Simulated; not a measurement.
# LiZn4P3, a composed functional: a self-consistent calculation at fixed positions

Program: an electronic-structure code (development build), plane waves with its own PAW datasets. The cell is a known structure type with other elements put in, then strained and with its atoms displaced. It was generated, and needn't be a real material.

## Input

Lengths are in Å, energies in eV and positions fractional. Keys for the starting density, mixing and convergence are left out.

```yaml
crystal:
  lattice:
    - [3.487923, 0.006563, 0.080678]
    - [0.006563, 3.628966, 0.121238]
    - [0.20012, 0.300727, 9.539905]
  atoms:
    - { symbol: Li, position: [0.051343, 0.01068, 0.502556] }
    - { symbol: Zn, position: [0.984197, 0.538685, 0.173211] }
    - { symbol: Zn, position: [0.580899, 0.938378, 0.154406] }
    - { symbol: Zn, position: [0.982994, 0.496012, 0.849806] }
    - { symbol: Zn, position: [0.489834, 0.994631, 0.854458] }
    - { symbol: P, position: [0.504417, 0.484709, 0.286795] }
    - { symbol: P, position: [0.520245, 0.544267, 0.71207] }
    - { symbol: P, position: [0.000892, 0.998692, 0.017722] }
kpoints:
  mp_grid: { grid: [5, 5, 2], shift: [0.5, 0.0, 0.0] }
magnetization:
  spin_polarized: false
scf:
  occupations: { method: fermi_dirac }
  lower_state_search: "off"
hamiltonian:
  pseudopotentials: { kind: paw }
  xc: { exchange: slater, correlation: pbe }
basis:
  ecutwfc: 420
```

## Result

- Free energy: -15180.6892 eV per cell, -1897.5861 eV per atom (its zero depends on the PAW datasets)
- Energy extrapolated to zero smearing: -15180.6724 eV per cell
- Valence electrons: 66
- k-points at the start of the run: 26
- Spin: not polarised

Electrons near each atom are the smooth valence density's integral over a sphere (radii in Å: Li 1.40, Zn 1.40, P 1.39). The spheres may overlap, only waves up to 11 Å⁻¹ are summed, and the values aren't ionic charges.

| Atom | Electrons |
|---|---|
| Li 1 | 2.28 |
| Zn 2 | 12.82 |
| Zn 3 | 12.86 |
| Zn 4 | 12.15 |
| Zn 5 | 12.11 |
| P 6 | 5.42 |
| P 7 | 4.94 |
| P 8 | 5.61 |

Long-wave Fourier components of the smooth valence density, as its integral over the cell times exp(-iG·r), in electrons:

| h k l | d, Å | Re | Im |
|---|---|---|---|
| 0 0 1 | 9.517 | 25.2 | -1.71 |
| 0 0 2 | 4.759 | -15.9 | 0.82 |
| 0 1 0 | 3.623 | -0.99 | 6.16 |
| 1 0 0 | 3.486 | 0.44 | 5.49 |
| 0 1 1 | 3.462 | 6.24 | 3.65 |
| 1 0 1 | 3.320 | 4.76 | 2.13 |
| 0 1 -1 | 3.316 | -1.63 | 2.41 |
| 1 0 -1 | 3.227 | -3.00 | 4.99 |
| 0 0 3 | 3.172 | -30.6 | 4.51 |
| 0 1 2 | 2.977 | 13.8 | -3.59 |
| 1 0 2 | 2.873 | 7.75 | -3.48 |
| 0 1 -2 | 2.797 | 3.46 | -1.76 |
| 1 0 -2 | 2.755 | -0.91 | -2.17 |
| 1 1 0 | 2.514 | -25.1 | -0.72 |

This state isn't known to be the ground state.
